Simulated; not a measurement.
# Cu2LaS2, r2SCAN +U: a self-consistent calculation at fixed positions

Program: an electronic-structure code (development build), plane waves with its own PAW datasets. The cell is a known structure type with other elements put in, then strained and with its atoms displaced. It was generated, and needn't be a real material.

## Input

Lengths are in Å, energies in eV and positions fractional. Keys for the starting density, mixing and convergence are left out.

```yaml
crystal:
  lattice:
    - [2.004047, 3.465837, 0.011633]
    - [-1.998072, 3.462387, 0.00331]
    - [0.01378, 0.014284, 6.646209]
  atoms:
    - { symbol: Cu, position: [0.282171, 0.355172, 0.380804], spin: 1.0 }
    - { symbol: Cu, position: [0.645727, 0.681888, 0.604676], spin: -1.0 }
    - { symbol: La, position: [0.962234, 0.037855, 0.993359] }
    - { symbol: S, position: [0.287337, 0.331402, 0.748654] }
    - { symbol: S, position: [0.68689, 0.627805, 0.251787] }
kpoints:
  mp_grid: { grid: [5, 5, 3], shift: [0.5, 0.0, 0.0] }
magnetization:
  spin_polarized: true
scf:
  occupations: { method: fermi_dirac, width: 0.0112 }
hamiltonian:
  pseudopotentials: { kind: paw }
  xc: r2scan
  hubbard: { sites: [{ species: Cu, l: d, u_eff: 3.68 }], projectors: atomic }
basis:
  ecutwfc: 500
```

## Result

- Free energy: -21342.8506 eV per cell, -4268.5701 eV per atom (its zero depends on the PAW datasets)
- Energy extrapolated to zero smearing: -21342.8499 eV per cell
- Valence electrons: 61
- k-points at the start of the run: 38
- Spin: collinear, with every site's spin moment under 0.01 μB

Electrons near each atom are the smooth valence density's integral over a sphere (radii in Å: Cu 1.40, La 1.40, S 1.32). The spheres may overlap, only waves up to 11 Å⁻¹ are summed, and the values aren't ionic charges.

| Atom | Electrons |
|---|---|
| Cu 1 | 18.55 |
| Cu 2 | 18.50 |
| La 3 | 8.32 |
| S 4 | 5.54 |
| S 5 | 5.57 |

Long-wave Fourier components of the smooth valence density, as its integral over the cell times exp(-iG·r), in electrons:

| h k l | d, Å | Re | Im |
|---|---|---|---|
| 0 0 1 | 6.646 | -18.6 | -0.88 |
| 1 0 0 | 3.468 | -9.66 | -1.87 |
| 1 1 0 | 3.464 | -16.0 | -2.72 |
| 0 1 0 | 3.463 | -14.9 | 0.16 |
| 0 0 2 | 3.323 | 3.46 | 0.87 |
| 1 0 1 | 3.082 | 1.51 | -0.60 |
| 1 1 1 | 3.077 | 27.9 | 3.64 |
| 0 1 -1 | 3.073 | 27.3 | -6.29 |
| 0 1 1 | 3.069 | 3.78 | 0.07 |
| 1 0 -1 | 3.067 | 25.1 | 5.20 |
| 1 1 -1 | 3.067 | 5.43 | 0.57 |
| 1 0 2 | 2.406 | 24.0 | 7.65 |
| 1 1 2 | 2.403 | -18.8 | -4.14 |
| 0 1 -2 | 2.399 | -19.3 | 4.47 |

This state isn't known to be the ground state.
